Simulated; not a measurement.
# In2Li2O4, a composed functional: a self-consistent calculation at fixed positions

Program: an electronic-structure code (development build), plane waves with its own PAW datasets. The cell is a slab in vacuum. It was generated, and needn't be a real material.

## Input

Lengths are in Å, energies in eV and positions fractional. Keys for the starting density, mixing and convergence are left out.

```yaml
crystal:
  lattice:
    - [4.319324, 0.0, 0.0]
    - [2.14569, -5.144217, 0.0]
    - [0.0, 0.0, 19.75015985]
  atoms:
    - { symbol: In, position: [0.856105, 0.322479, 0.56659127] }
    - { symbol: In, position: [0.741104, 0.53264, 0.43037626] }
    - { symbol: Li, position: [0.43886, 0.143647, 0.48020643] }
    - { symbol: Li, position: [0.157105, 0.741974, 0.5287556] }
    - { symbol: O, position: [0.224151, 0.550924, 0.43104648] }
    - { symbol: O, position: [0.926895, 0.115099, 0.47614224] }
    - { symbol: O, position: [0.377632, 0.326653, 0.56962374] }
    - { symbol: O, position: [0.651309, 0.704595, 0.52929953] }
kpoints:
  mp_grid: { grid: [5, 4, 1], shift: [0.0, 0.0, 0.0] }
magnetization:
  spin_polarized: false
scf:
  occupations: { method: gaussian, width: 0.1493 }
  lower_state_search: "off"
hamiltonian:
  pseudopotentials: { kind: paw }
  xc: { exchange: { rpw86: 0.36, pbe: 0.64 }, correlation: lyp }
efield:
  axis: 3
  dipole_correction: true
  amplitude: -0.218
basis:
  ecutwfc: 420
```

## Result

- Free energy: -13915.1067 eV per cell, -1739.3883 eV per atom (its zero depends on the PAW datasets)
- Energy extrapolated to zero smearing: -13915.1059 eV per cell
- Valence electrons: 56
- k-points at the start of the run: 11
- Spin: not polarised

Electrons near each atom are the smooth valence density's integral over a sphere (radii in Å: In 1.40, Li 1.40, O 0.95). The spheres may overlap, only waves up to 11 Å⁻¹ are summed, and the values aren't ionic charges.

| Atom | Electrons |
|---|---|
| In 1 | 11.63 |
| In 2 | 11.42 |
| Li 3 | 3.06 |
| Li 4 | 2.96 |
| O 5 | 5.55 |
| O 6 | 5.59 |
| O 7 | 5.58 |
| O 8 | 5.62 |

Long-wave Fourier components of the smooth valence density, as its integral over the cell times exp(-iG·r), in electrons:

| h k l | d, Å | Re | Im |
|---|---|---|---|
| 0 0 1 | 19.750 | -51.7 | 0.21 |
| 0 0 2 | 9.875 | 40.0 | -0.46 |
| 0 0 3 | 6.583 | -24.2 | 0.78 |
| 0 1 0 | 5.144 | -18.5 | -8.19 |
| 0 1 1 | 4.978 | 21.5 | 9.65 |
| 0 1 -1 | 4.978 | 11.0 | 4.89 |
| 0 0 4 | 4.938 | 7.81 | -1.14 |
| 0 1 2 | 4.562 | -19.1 | -8.74 |
| 0 1 -2 | 4.562 | -1.35 | -0.79 |
| 0 1 3 | 4.053 | 11.9 | 5.64 |
| 0 1 -3 | 4.053 | -7.83 | -2.86 |
| 1 0 0 | 3.986 | 3.00 | 11.3 |
| 1 1 0 | 3.979 | 3.60 | -9.93 |
| 0 0 5 | 3.950 | 5.65 | 1.45 |

This state isn't known to be the ground state.
